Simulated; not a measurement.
# FeSnCu2S4, PBE: a self-consistent calculation at fixed positions

Program: an electronic-structure code (development build), plane waves with its own PAW datasets. The cell matches entry 1011151 of the Crystallography Open Database, at 1.019 times its volume per atom.

## Input

Lengths are in Å, energies in eV and positions fractional. Keys for the starting density, mixing and convergence are left out.

```yaml
crystal:
  lattice:
    - [0.0, 5.494841, 0.0]
    - [5.494841, 0.0, 0.0]
    - [2.74742, 2.74742, -5.396719]
  atoms:
    - { symbol: Fe, position: [0.0, 0.0, 0.0] }
    - { symbol: Sn, position: [0.5, 0.5, 0.0] }
    - { symbol: Cu, position: [0.25, 0.75, 0.5] }
    - { symbol: Cu, position: [0.75, 0.25, 0.5] }
    - { symbol: S, position: [0.377, 0.377, 0.736] }
    - { symbol: S, position: [0.623, 0.113, 0.264] }
    - { symbol: S, position: [0.887, 0.887, 0.736] }
    - { symbol: S, position: [0.113, 0.623, 0.264] }
kpoints:
  mp_grid: { grid: [4, 4, 4], shift: [0.0, 0.0, 0.5] }
magnetization:
  spin_polarized: false
scf:
  occupations: { method: fermi_dirac }
  lower_state_search: "off"
hamiltonian:
  pseudopotentials: { kind: paw }
  xc: pbe
basis:
  ecutwfc: 420
```

## Result

- Free energy: -27364.5417 eV per cell, -3420.5677 eV per atom (its zero depends on the PAW datasets)
- Energy extrapolated to zero smearing: -27364.3837 eV per cell
- Valence electrons: 92
- k-points at the start of the run: 11
- Spin: not polarised

Electrons near each atom are the smooth valence density's integral over a sphere (radii in Å: Fe 1.40, Sn 1.40, Cu 1.40, S 1.32). The spheres may overlap, only waves up to 11 Å⁻¹ are summed, and the values aren't ionic charges.

| Atom | Electrons |
|---|---|
| Fe 1 | 15.47 |
| Sn 2 | 12.36 |
| Cu 3 | 18.70 |
| Cu 4 | 18.70 |
| S 5 | 5.42 |
| S 6 | 5.42 |
| S 7 | 5.42 |
| S 8 | 5.42 |

Long-wave Fourier components of the smooth valence density, as its integral over the cell times exp(-iG·r), in electrons:

| h k l | d, Å | Re | Im |
|---|---|---|---|
| 0 0 1 | 5.397 | -10.6 | 0.00 |
| 0 1 0 | 4.897 | 3.32 | 0.00 |
| 0 1 1 | 4.897 | 3.32 | 0.00 |
| 1 0 0 | 4.897 | 3.32 | 0.00 |
| 1 0 1 | 4.897 | 3.32 | 0.00 |
| 1 1 1 | 3.885 | -9.48 | 0.00 |
| 1 -1 0 | 3.885 | -9.48 | 0.00 |
| 1 1 0 | 3.153 | 49.9 | 11.3 |
| 1 1 2 | 3.153 | 49.9 | -11.3 |
| 1 -1 1 | 3.153 | 49.9 | 11.3 |
| 1 -1 -1 | 3.153 | 49.9 | -11.3 |
| 0 1 2 | 3.010 | 3.09 | 0.00 |
| 0 1 -1 | 3.010 | 3.09 | 0.00 |
| 1 0 2 | 3.010 | 3.09 | 0.00 |

This state isn't known to be the ground state.
